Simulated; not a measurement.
# Au6Ga2Sr2, r2SCAN: a self-consistent calculation at fixed positions

Program: an electronic-structure code (development build), plane waves with its own PAW datasets. The cell is a known structure type with other elements put in, at an estimated volume, with no exact symmetry. It was generated, and needn't be a real material.

## Input

Lengths are in Å, energies in eV and positions fractional. Keys for the starting density, mixing and convergence are left out.

```yaml
crystal:
  lattice:
    - [6.40476217, 0.18951338, -0.01421151]
    - [0.18951338, 6.39435907, -0.21235066]
    - [-0.0124453, -0.18596075, 5.64613543]
  atoms:
    - { symbol: Au, position: [0.983623, 0.501147, 0.496766] }
    - { symbol: Au, position: [0.967241, 0.017035, 0.513669] }
    - { symbol: Au, position: [0.501321, 0.03698, 0.492192] }
    - { symbol: Au, position: [0.477397, 0.519061, 0.474069] }
    - { symbol: Au, position: [0.252896, 0.256383, 0.833712] }
    - { symbol: Au, position: [0.736456, 0.729418, 0.174106] }
    - { symbol: Ga, position: [0.239378, 0.223714, 0.271145] }
    - { symbol: Ga, position: [0.710574, 0.785813, 0.738764] }
    - { symbol: Sr, position: [0.267064, 0.728169, 0.000247] }
    - { symbol: Sr, position: [0.771566, 0.256496, 0.986084] }
kpoints:
  mp_grid: { grid: [3, 3, 3], shift: [0.0, 0.5, 0.0] }
magnetization:
  spin_polarized: false
scf:
  occupations: { method: fermi_dirac }
  lower_state_search: "off"
hamiltonian:
  pseudopotentials: { kind: paw }
  xc: r2scan
basis:
  ecutwfc: 500
```

## Result

- Free energy: -93677.2098 eV per cell, -9367.7210 eV per atom (its zero depends on the PAW datasets)
- Energy extrapolated to zero smearing: -93677.1558 eV per cell
- Valence electrons: 160
- k-points at the start of the run: 14
- Spin: not polarised

Electrons near each atom are the smooth valence density's integral over a sphere (radii in Å: Au 1.40, Ga 1.40, Sr 1.40). The spheres may overlap, only waves up to 11 Å⁻¹ are summed, and the values aren't ionic charges.

| Atom | Electrons |
|---|---|
| Au 1 | 17.82 |
| Au 2 | 17.83 |
| Au 3 | 17.95 |
| Au 4 | 17.82 |
| Au 5 | 17.92 |
| Au 6 | 17.92 |
| Ga 7 | 12.29 |
| Ga 8 | 12.18 |
| Sr 9 | 7.99 |
| Sr 10 | 7.99 |

Long-wave Fourier components of the smooth valence density, as its integral over the cell times exp(-iG·r), in electrons:

| h k l | d, Å | Re | Im |
|---|---|---|---|
| 1 0 0 | 6.396 | -3.91 | 2.54 |
| 0 1 0 | 6.376 | -0.18 | -3.92 |
| 0 0 1 | 5.637 | -36.8 | -2.07 |
| 1 1 0 | 4.655 | -38.2 | -2.10 |
| 1 -1 0 | 4.388 | 36.7 | 9.27 |
| 0 1 -1 | 4.368 | -8.56 | -2.04 |
| 1 0 -1 | 4.232 | -4.32 | -4.32 |
| 1 0 1 | 4.226 | 3.54 | -0.86 |
| 0 1 1 | 4.091 | 3.25 | 7.97 |
| 1 1 -1 | 3.679 | 5.05 | -5.15 |
| 1 -1 1 | 3.539 | -5.04 | -3.34 |
| 1 1 1 | 3.506 | -5.41 | -4.79 |
| 1 -1 -1 | 3.390 | 7.46 | 0.29 |
| 2 0 0 | 3.198 | -3.89 | 5.80 |

This state isn't known to be the ground state.
